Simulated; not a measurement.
# Se4Sb2Tl2, PBE: a self-consistent calculation at fixed positions

Program: an electronic-structure code (development build), plane waves with its own PAW datasets. The cell is strained, with displaced atoms. It was generated, and needn't be a real material.

## Input

Lengths are in Å, energies in eV and positions fractional. Keys for the starting density, mixing and convergence are left out.

```yaml
crystal:
  lattice:
    - [4.278957, 0.021131, 0.02747]
    - [0.022749, 4.70122, 0.032152]
    - [0.078862, 0.085739, 12.287826]
  atoms:
    - { symbol: Se, position: [0.994056, 0.508761, 0.272856] }
    - { symbol: Se, position: [0.498572, 0.503611, 0.767305] }
    - { symbol: Se, position: [0.012514, 0.499037, 0.730136] }
    - { symbol: Se, position: [0.493253, 0.523617, 0.221722] }
    - { symbol: Sb, position: [0.001946, 0.997452, 0.997957] }
    - { symbol: Sb, position: [0.513585, 0.013979, 0.504985] }
    - { symbol: Tl, position: [0.483678, 0.47844, 0.002632] }
    - { symbol: Tl, position: [0.000531, 0.504692, 0.503416] }
kpoints:
  mp_grid: { grid: [4, 4, 2], shift: [0.5, 0.0, 0.5] }
magnetization:
  spin_polarized: false
scf:
  occupations: { method: fermi_dirac }
  lower_state_search: "off"
hamiltonian:
  pseudopotentials: { kind: paw }
  xc: pbe
basis:
  ecutwfc: 420
```

## Result

- Free energy: -57727.8413 eV per cell, -7215.9802 eV per atom (its zero depends on the PAW datasets)
- Energy extrapolated to zero smearing: -57727.6862 eV per cell
- Valence electrons: 120
- k-points at the start of the run: 16
- Spin: not polarised

Electrons near each atom are the smooth valence density's integral over a sphere (radii in Å: Se 1.40, Sb 1.40, Tl 1.40). The spheres may overlap, only waves up to 11 Å⁻¹ are summed, and the values aren't ionic charges.

| Atom | Electrons |
|---|---|
| Se 1 | 15.25 |
| Se 2 | 15.35 |
| Se 3 | 15.37 |
| Se 4 | 15.28 |
| Sb 5 | 12.92 |
| Sb 6 | 12.92 |
| Tl 7 | 11.27 |
| Tl 8 | 11.26 |

Long-wave Fourier components of the smooth valence density, as its integral over the cell times exp(-iG·r), in electrons:

| h k l | d, Å | Re | Im |
|---|---|---|---|
| 0 0 1 | 12.286 | 0.28 | 0.90 |
| 0 0 2 | 6.143 | -7.64 | -2.67 |
| 0 1 0 | 4.701 | -49.3 | 1.06 |
| 0 1 1 | 4.411 | 2.32 | 0.00 |
| 0 1 -1 | 4.370 | -2.47 | -0.18 |
| 1 0 0 | 4.279 | 0.06 | -1.35 |
| 0 0 3 | 4.095 | -0.53 | 0.19 |
| 1 0 1 | 4.057 | -2.13 | -2.00 |
| 1 0 -1 | 4.025 | -4.09 | -1.98 |
| 0 1 2 | 3.758 | 51.1 | -2.79 |
| 0 1 -2 | 3.709 | 50.2 | -5.53 |
| 1 0 2 | 3.532 | -0.53 | 3.77 |
| 1 0 -2 | 3.490 | 0.43 | -1.90 |
| 1 1 0 | 3.179 | -0.10 | 3.28 |

This state isn't known to be the ground state.
